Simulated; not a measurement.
# Ni4Ga6, r2SCAN: a self-consistent calculation at fixed positions

Program: an electronic-structure code (development build), plane waves with its own PAW datasets. The cell is a slab in vacuum. It was generated, and needn't be a real material.

## Input

Lengths are in Å, energies in eV and positions fractional. Keys for the starting density, mixing and convergence are left out.

```yaml
crystal:
  lattice:
    - [4.839343, 0.0, 0.0]
    - [0.02836, -4.178516, 0.0]
    - [0.0, 0.0, 23.07981993]
  atoms:
    - { symbol: Ni, position: [0.097592, 0.766414, 0.4740101] }
    - { symbol: Ni, position: [0.061452, 0.208862, 0.6317129] }
    - { symbol: Ni, position: [0.861335, 0.744577, 0.3682871] }
    - { symbol: Ni, position: [0.801122, 0.247984, 0.52185071] }
    - { symbol: Ga, position: [0.99764, 0.24542, 0.41980742] }
    - { symbol: Ga, position: [0.944246, 0.717328, 0.57270107] }
    - { symbol: Ga, position: [0.597917, 0.734601, 0.47906701] }
    - { symbol: Ga, position: [0.545735, 0.238082, 0.62563778] }
    - { symbol: Ga, position: [0.347523, 0.735465, 0.37170578] }
    - { symbol: Ga, position: [0.316747, 0.25168, 0.5261713] }
kpoints:
  mp_grid: { grid: [4, 4, 1], shift: [0.5, 0.5, 0.0] }
magnetization:
  spin_polarized: false
scf:
  occupations: { method: fermi_dirac }
  lower_state_search: "off"
hamiltonian:
  pseudopotentials: { kind: paw }
  xc: r2scan
efield:
  axis: 3
  dipole_correction: true
basis:
  ecutwfc: 500
```

## Result

- Free energy: -46121.6266 eV per cell, -4612.1627 eV per atom (its zero depends on the PAW datasets)
- Energy extrapolated to zero smearing: -46121.5591 eV per cell
- Valence electrons: 150
- k-points at the start of the run: 8
- Spin: not polarised

Electrons near each atom are the smooth valence density's integral over a sphere (radii in Å: Ni 1.38, Ga 1.40). The spheres may overlap, only waves up to 11 Å⁻¹ are summed, and the values aren't ionic charges.

| Atom | Electrons |
|---|---|
| Ni 1 | 17.97 |
| Ni 2 | 17.49 |
| Ni 3 | 17.54 |
| Ni 4 | 17.97 |
| Ga 5 | 12.11 |
| Ga 6 | 12.16 |
| Ga 7 | 12.23 |
| Ga 8 | 11.99 |
| Ga 9 | 11.95 |
| Ga 10 | 12.26 |

Long-wave Fourier components of the smooth valence density, as its integral over the cell times exp(-iG·r), in electrons:

| h k l | d, Å | Re | Im |
|---|---|---|---|
| 0 0 1 | 23.080 | -126 | -0.73 |
| 0 0 2 | 11.540 | 68.5 | 0.75 |
| 0 0 3 | 7.693 | -11.0 | 0.10 |
| 0 0 4 | 5.770 | -17.2 | -1.35 |
| 1 0 0 | 4.839 | 34.3 | 6.55 |
| 1 0 1 | 4.736 | -26.6 | -7.37 |
| 1 0 -1 | 4.736 | -30.7 | -4.70 |
| 0 0 5 | 4.616 | 8.48 | 2.30 |
| 1 0 2 | 4.463 | 13.5 | 7.38 |
| 1 0 -2 | 4.463 | 15.7 | 1.97 |
| 0 1 0 | 4.178 | 2.07 | 0.15 |
| 0 1 1 | 4.112 | 34.0 | 3.21 |
| 0 1 -1 | 4.112 | -36.4 | -3.42 |
| 1 0 3 | 4.096 | -2.58 | -6.90 |

This state isn't known to be the ground state.
